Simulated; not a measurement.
# SnCl2, PBE: a self-consistent calculation at fixed positions

Program: an electronic-structure code (development build), plane waves with its own PAW datasets. The cell is a crystal's, with a point defect. It was generated, and needn't be a real material.

## Input

Lengths are in Å, energies in eV and positions fractional. Keys for the starting density, mixing and convergence are left out.

```yaml
crystal:
  lattice:
    - [3.87763, 0.000644, 0.018613]
    - [-1.938257, 3.268458, -0.030662]
    - [-1.908316, 1.049108, 6.188168]
  atoms:
    - { symbol: Sn, position: [0.907852, 0.963733, 0.943841] }
    - { symbol: Cl, position: [0.589934, 0.411917, 0.761399] }
    - { symbol: Cl, position: [0.356034, 0.476941, 0.251326] }
kpoints:
  mp_grid: { grid: [6, 6, 3], shift: [0.5, 0.0, 0.5] }
magnetization:
  spin_polarized: false
scf:
  occupations: { method: fermi_dirac }
  lower_state_search: "off"
hamiltonian:
  pseudopotentials: { kind: paw }
  xc: pbe
basis:
  ecutwfc: 420
```

## Result

- Free energy: -8184.2719 eV per cell, -2728.0906 eV per atom (its zero depends on the PAW datasets)
- Energy extrapolated to zero smearing: -8184.2719 eV per cell
- Valence electrons: 28
- k-points at the start of the run: 54
- Spin: not polarised

Electrons near each atom are the smooth valence density's integral over a sphere (radii in Å: Sn 1.40, Cl 1.28). The spheres may overlap, only waves up to 11 Å⁻¹ are summed, and the values aren't ionic charges.

| Atom | Electrons |
|---|---|
| Sn 1 | 12.30 |
| Cl 2 | 6.42 |
| Cl 3 | 6.17 |

Long-wave Fourier components of the smooth valence density, as the integral over the cell of the density times exp(-iG·r), in electrons:

| h k l | d, Å | Re | Im |
|---|---|---|---|
| 0 0 1 | 6.204 | 11.5 | 3.90 |
| 1 0 0 | 3.284 | 1.56 | 3.75 |
| 1 -1 -1 | 3.274 | 2.58 | 0.83 |
| 0 1 0 | 3.227 | 1.26 | -0.66 |
| 1 -1 0 | 3.154 | 12.3 | 2.09 |
| 1 0 -1 | 3.138 | 13.0 | 2.84 |
| 0 0 2 | 3.102 | -0.94 | 6.05 |
| 0 1 1 | 3.071 | 8.09 | 4.85 |
| 1 0 1 | 2.713 | 0.28 | 5.41 |
| 1 -1 -2 | 2.691 | 3.11 | -2.17 |
| 0 1 -1 | 2.691 | 5.98 | -1.48 |
| 1 -1 1 | 2.502 | 9.51 | 3.57 |
| 1 0 -2 | 2.482 | 10.7 | 0.05 |
| 0 1 2 | 2.440 | 8.69 | 6.68 |

This state isn't known to be the ground state.
